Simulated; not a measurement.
# Bi2Cu2O6, PBEsol: a self-consistent calculation at fixed positions

Program: an electronic-structure code (development build), plane waves with its own PAW datasets. The cell is a known structure type with other elements put in, at an estimated volume. It was generated, and needn't be a real material.

## Input

Lengths are in Å, energies in eV and positions fractional. Keys for the starting density, mixing and convergence are left out.

```yaml
crystal:
  lattice:
    - [5.6814642, 0.0, 0.0]
    - [-2.8407321, 4.92029453, 0.0]
    - [-2.8407321, 1.64009446, 4.70252897]
  atoms:
    - { symbol: Bi, position: [0.0, 0.0, 0.0] }
    - { symbol: Bi, position: [0.5, 0.5, 0.5] }
    - { symbol: Cu, position: [0.2205, 0.7795, 0.6615] }
    - { symbol: Cu, position: [0.7205, 0.2795, 0.1615] }
    - { symbol: O, position: [0.3974, 0.067, 0.8548] }
    - { symbol: O, position: [0.933, 0.4756, 0.8548] }
    - { symbol: O, position: [0.5244, 0.6026, 0.8548] }
    - { symbol: O, position: [0.433, 0.1026, 0.3548] }
    - { symbol: O, position: [0.0244, 0.567, 0.3548] }
    - { symbol: O, position: [0.8974, 0.9756, 0.3548] }
kpoints:
  mp_grid: { grid: [4, 4, 4], shift: [0.0, 0.0, 0.0] }
magnetization:
  spin_polarized: false
scf:
  occupations: { method: tetrahedron }
  lower_state_search: "off"
hamiltonian:
  pseudopotentials: { kind: paw }
  xc: pbesol
basis:
  ecutwfc: 420
```

## Result

- Free energy: -41019.0795 eV per cell, -4101.9079 eV per atom (its zero depends on the PAW datasets)
- Valence electrons: 104
- k-points at the start of the run: 13
- Spin: not polarised

Electrons near each atom are the smooth valence density's integral over a sphere (radii in Å: Bi 1.40, Cu 1.40, O 0.95). The spheres may overlap, only waves up to 11 Å⁻¹ are summed, and the values aren't ionic charges.

| Atom | Electrons |
|---|---|
| Bi 1 | 12.58 |
| Bi 2 | 12.58 |
| Cu 3 | 18.81 |
| Cu 4 | 18.81 |
| O 5 | 5.54 |
| O 6 | 5.54 |
| O 7 | 5.54 |
| O 8 | 5.54 |
| O 9 | 5.54 |
| O 10 | 5.54 |

Long-wave Fourier components of the smooth valence density, as its integral over the cell times exp(-iG·r), in electrons:

| h k l | d, Å | Re | Im |
|---|---|---|---|
| 1 0 -1 | 4.035 | -15.6 | 18.4 |
| 0 1 1 | 4.035 | -15.6 | -18.4 |
| 1 -1 0 | 4.035 | -15.6 | -18.4 |
| 1 -1 -2 | 2.866 | 31.3 | -12.9 |
| 0 1 -1 | 2.866 | 31.3 | -12.9 |
| 1 0 1 | 2.866 | 31.3 | 12.9 |
| 1 1 0 | 2.841 | 33.2 | 0.00 |
| 1 -2 -1 | 2.841 | 33.2 | 0.00 |
| 2 -1 -1 | 2.841 | 33.2 | 0.00 |
| 2 -1 -2 | 2.432 | 8.80 | 6.77 |
| 1 1 1 | 2.432 | 8.80 | -6.77 |
| 1 1 -1 | 2.432 | -8.80 | -6.77 |
| 1 -2 0 | 2.432 | 8.80 | -6.77 |
| 1 -2 -2 | 2.432 | -8.80 | -6.77 |

This state isn't known to be the ground state.
